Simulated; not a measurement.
# In2Fe2O6, a composed functional: a self-consistent calculation at fixed positions

Program: an electronic-structure code (development build), plane waves with its own PAW datasets. The cell is a slab in vacuum. It was generated, and needn't be a real material.

## Input

Lengths are in Å, energies in eV and positions fractional. Keys for the starting density, mixing and convergence are left out.

```yaml
crystal:
  lattice:
    - [3.337246, 0.0, 0.0]
    - [0.031754, 11.976723, 0.0]
    - [0.0, 0.0, 15.600066]
  atoms:
    - { symbol: In, position: [0.75463, 0.999912, 0.09461], spin: 0.0 }
    - { symbol: In, position: [0.734039, 0.494788, 0.094996], spin: 0.0 }
    - { symbol: Fe, position: [0.244178, 0.249743, 0.031296], spin: 4.0 }
    - { symbol: Fe, position: [0.244429, 0.747726, 0.15322], spin: -4.0 }
    - { symbol: O, position: [0.248956, 0.08497, 0.032327], spin: 0.0 }
    - { symbol: O, position: [0.241724, 0.58263, 0.154345], spin: 0.0 }
    - { symbol: O, position: [0.237621, 0.415092, 0.029946], spin: 0.0 }
    - { symbol: O, position: [0.250406, 0.91193, 0.156113], spin: 0.0 }
    - { symbol: O, position: [0.754036, 0.247254, 0.095446], spin: 0.0 }
    - { symbol: O, position: [0.7363, 0.747754, 0.091941], spin: 0.0 }
kpoints:
  mp_grid: { grid: [5, 2, 1], shift: [0.0, 0.5, 0.0] }
magnetization:
  spin_polarized: true
scf:
  occupations: { method: cold, width: 0.0117 }
hamiltonian:
  pseudopotentials: { kind: paw }
  xc: { exchange: r2scan, correlation: pbe }
basis:
  ecutwfc: 500
```

## Result

- Free energy: -23600.7612 eV per cell, -2360.0761 eV per atom (its zero depends on the PAW datasets)
- Energy extrapolated to zero smearing: -23600.7612 eV per cell
- Valence electrons: 94
- k-points at the start of the run: 5
- Spin: collinear
- Total spin moment of the cell: about 0.0 μB

Electrons near each atom are the smooth valence density's integral over a sphere (radii in Å: In 1.40, Fe 1.40, O 0.95). The spheres may overlap, only waves up to 11 Å⁻¹ are summed, and the values aren't ionic charges. The spin moments are the program's own, from other spheres that don't overlap.

| Atom | Electrons | Spin moment, μB |
|---|---|---|
| In 1 | 11.28 | 0.00 |
| In 2 | 11.30 | 0.00 |
| Fe 3 | 15.57 | 3.75 |
| Fe 4 | 15.65 | -3.73 |
| O 5 | 5.67 | 0.10 |
| O 6 | 5.67 | -0.10 |
| O 7 | 5.67 | 0.10 |
| O 8 | 5.66 | -0.10 |
| O 9 | 5.64 | 0.41 |
| O 10 | 5.66 | -0.41 |

Long-wave Fourier components of the smooth valence density, as its integral over the cell times exp(-iG·r), in electrons:

| h k l | d, Å | Re | Im |
|---|---|---|---|
| 0 0 1 | 15.600 | 73.6 | -48.9 |
| 0 1 0 | 11.977 | -0.28 | -0.35 |
| 0 1 1 | 9.500 | 12.7 | -8.75 |
| 0 1 -1 | 9.500 | -13.1 | -9.06 |
| 0 0 2 | 7.800 | 28.2 | -67.4 |
| 0 1 2 | 6.536 | 10.8 | -25.6 |
| 0 1 -2 | 6.536 | -10.8 | -26.0 |
| 0 2 0 | 5.988 | -7.11 | 0.09 |
| 0 2 1 | 5.591 | -5.27 | 3.19 |
| 0 2 -1 | 5.591 | -5.21 | -3.04 |
| 0 0 3 | 5.200 | -10.1 | -51.0 |
| 0 1 3 | 4.770 | -6.06 | -33.9 |
| 0 1 -3 | 4.770 | 6.48 | -33.9 |
| 0 2 2 | 4.750 | -1.83 | 2.87 |

This state isn't known to be the ground state.
